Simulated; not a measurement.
# LiBr, PBE: a self-consistent calculation at fixed positions

Program: an electronic-structure code (development build), plane waves with its own PAW datasets. The cell is a known structure type with other elements put in, then strained and with its atoms displaced. It was generated, and needn't be a real material.

## Input

Lengths are in Å, energies in eV and positions fractional. Keys for the starting density, mixing and convergence are left out.

```yaml
crystal:
  lattice:
    - [3.470353, -0.018752, -0.072954]
    - [-0.018752, 3.426239, -0.019822]
    - [-0.072954, -0.019822, 3.472068]
  atoms:
    - { symbol: Li, position: [0.998097, 0.011401, 0.990067] }
    - { symbol: Br, position: [0.492019, 0.469058, 0.556199] }
kpoints:
  mp_grid: { grid: [5, 5, 5], shift: [0.0, 0.0, 0.0] }
magnetization:
  spin_polarized: false
scf:
  occupations: { method: fermi_dirac }
  lower_state_search: "off"
hamiltonian:
  pseudopotentials: { kind: paw }
  xc: pbe
basis:
  ecutwfc: 420
```

## Result

- Free energy: -2990.4088 eV per cell, -1495.2044 eV per atom (its zero depends on the PAW datasets)
- Energy extrapolated to zero smearing: -2990.4088 eV per cell
- Valence electrons: 10
- k-points at the start of the run: 63
- Spin: not polarised

Electrons near each atom are the smooth valence density's integral over a sphere (radii in Å: Li 1.40, Br 1.40). The spheres may overlap, only waves up to 11 Å⁻¹ are summed, and the values aren't ionic charges.

| Atom | Electrons |
|---|---|
| Li 1 | 2.38 |
| Br 2 | 6.13 |

Long-wave Fourier components of the smooth valence density, as its integral over the cell times exp(-iG·r), in electrons:

| h k l | d, Å | Re | Im |
|---|---|---|---|
| 0 0 1 | 3.470 | -1.54 | 1.43 |
| 1 0 0 | 3.468 | -1.77 | -0.16 |
| 0 1 0 | 3.426 | -1.65 | -0.86 |
| 1 0 -1 | 2.506 | 3.38 | 0.65 |
| 0 1 -1 | 2.452 | 3.13 | 0.68 |
| 1 -1 0 | 2.451 | 3.37 | -0.11 |
| 1 1 0 | 2.424 | 3.27 | 0.31 |
| 0 1 1 | 2.424 | 3.31 | -0.28 |
| 1 0 1 | 2.403 | 3.19 | -0.36 |
| 1 1 -1 | 2.023 | 0.84 | -0.63 |
| 1 -1 -1 | 2.022 | 0.74 | -0.13 |
| 1 -1 1 | 1.982 | 0.86 | 0.55 |
| 1 1 1 | 1.952 | 0.84 | 0.07 |
| 0 0 2 | 1.735 | 1.50 | 0.05 |

This state isn't known to be the ground state.
